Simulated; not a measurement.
# Se2Rh2, HSE06: a self-consistent calculation at fixed positions

Program: an electronic-structure code (development build), plane waves with its own PAW datasets. The cell is strained, with displaced atoms. It was generated, and needn't be a real material.

## Input

Lengths are in Å, energies in eV and positions fractional. Keys for the starting density, mixing and convergence are left out.

```yaml
crystal:
  lattice:
    - [1.763468, 3.058705, -0.026401]
    - [-1.781055, 3.068859, -0.075522]
    - [0.074422, -0.089155, 5.497345]
  atoms:
    - { symbol: Se, position: [0.372017, 0.334548, 0.233369] }
    - { symbol: Se, position: [0.607227, 0.71009, 0.737169] }
    - { symbol: Rh, position: [0.972528, 0.058671, 0.947123] }
    - { symbol: Rh, position: [0.008764, 0.944047, 0.504843] }
kpoints:
  mp_grid: { grid: [4, 4, 2], shift: [0, 0, 0] }
magnetization:
  spin_polarized: false
scf:
  occupations: { method: fermi_dirac }
hamiltonian:
  pseudopotentials: { kind: paw }
  xc: hse06
basis:
  ecutwfc: 420
```

## Result

The hybrid ran on the mesh above. Its free energy and density were then corrected to a 6×6×4 mesh, by adding the change that a PBE run showed between the two meshes.

- Free energy: -23750.4847 eV per cell, -5937.6212 eV per atom (its zero depends on the PAW datasets)
- Valence electrons: 66
- k-points at the start of the run: 20
- Spin: not polarised

Electrons near each atom are the smooth valence density's integral over a sphere (radii in Å: Se 1.40, Rh 1.40). The spheres may overlap, only waves up to 11 Å⁻¹ are summed, and the values aren't ionic charges.

| Atom | Electrons |
|---|---|
| Se 1 | 15.39 |
| Se 2 | 15.89 |
| Rh 3 | 16.90 |
| Rh 4 | 16.89 |

Long-wave Fourier components of the smooth valence density, as its integral over the cell times exp(-iG·r), in electrons:

| h k l | d, Å | Re | Im |
|---|---|---|---|
| 0 0 1 | 5.494 | -0.47 | 5.23 |
| 0 1 0 | 3.074 | 12.2 | 0.98 |
| 1 1 0 | 3.062 | 13.7 | 1.65 |
| 1 0 0 | 3.061 | 5.51 | 0.18 |
| 0 0 2 | 2.747 | -2.28 | 1.79 |
| 0 1 -1 | 2.730 | 16.6 | -14.5 |
| 1 1 -1 | 2.713 | -19.7 | -5.01 |
| 1 0 1 | 2.682 | -14.7 | 3.46 |
| 1 0 -1 | 2.666 | 13.1 | -1.69 |
| 1 1 1 | 2.639 | 18.8 | -0.87 |
| 0 1 1 | 2.638 | -17.9 | -2.49 |
| 0 1 -2 | 2.090 | 16.4 | -5.38 |
| 1 1 -2 | 2.079 | 16.2 | -4.20 |
| 1 0 2 | 2.051 | 22.7 | 7.22 |

This state isn't known to be the ground state.
